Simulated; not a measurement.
# AsNa3, r2SCAN: a self-consistent calculation at fixed positions

Program: an electronic-structure code (development build), plane waves with its own PAW datasets. The cell is disordered. It was generated, and needn't be a real material.

## Input

Lengths are in Å, energies in eV and positions fractional. Keys for the starting density, mixing and convergence are left out.

```yaml
crystal:
  lattice:
    - [4.212275, 0.910209, 0.179656]
    - [0.448511, 4.224612, -0.664051]
    - [-0.265424, 0.012573, 4.996616]
  atoms:
    - { symbol: As, position: [0.874209, 0.156623, 0.764552] }
    - { symbol: Na, position: [0.337281, 0.275857, 0.47232] }
    - { symbol: Na, position: [0.966985, 0.844639, 0.239542] }
    - { symbol: Na, position: [0.483072, 0.797768, 0.844498] }
kpoints:
  mp_grid: { grid: [5, 5, 4], shift: [0.5, 0.0, 0.0] }
magnetization:
  spin_polarized: false
scf:
  occupations: { method: fermi_dirac }
  lower_state_search: "off"
hamiltonian:
  pseudopotentials: { kind: paw }
  xc: r2scan
basis:
  ecutwfc: 500
```

## Result

- Free energy: -9330.8537 eV per cell, -2332.7134 eV per atom (its zero depends on the PAW datasets)
- Energy extrapolated to zero smearing: -9330.8441 eV per cell
- Valence electrons: 42
- k-points at the start of the run: 51
- Spin: not polarised

Electrons near each atom are the smooth valence density's integral over a sphere (radii in Å: As 1.40, Na 1.40). The spheres may overlap, only waves up to 11 Å⁻¹ are summed, and the values aren't ionic charges.

| Atom | Electrons |
|---|---|
| As 1 | 14.17 |
| Na 2 | 8.41 |
| Na 3 | 8.36 |
| Na 4 | 8.51 |

Long-wave Fourier components of the smooth valence density, as the integral over the cell of the density times exp(-iG·r), in electrons:

| h k l | d, Å | Re | Im |
|---|---|---|---|
| 0 0 1 | 4.937 | -1.60 | 10.5 |
| 1 0 0 | 4.107 | 4.64 | 3.13 |
| 0 1 0 | 4.044 | 11.8 | -4.24 |
| 1 1 0 | 3.457 | 6.88 | 2.05 |
| 0 1 -1 | 3.411 | -5.06 | 5.95 |
| 1 0 1 | 3.222 | -5.64 | 1.79 |
| 1 0 -1 | 3.097 | 7.07 | 10.3 |
| 1 1 -1 | 2.982 | -8.90 | -14.7 |
| 0 1 1 | 2.906 | 10.1 | 13.1 |
| 1 1 1 | 2.702 | 18.6 | -0.84 |
| 1 -1 0 | 2.523 | 5.96 | 7.55 |
| 0 0 2 | 2.469 | -11.0 | 8.46 |
| 1 -1 1 | 2.370 | -23.7 | -3.12 |
| 0 1 -2 | 2.277 | -7.70 | -7.36 |

This state isn't known to be the ground state.
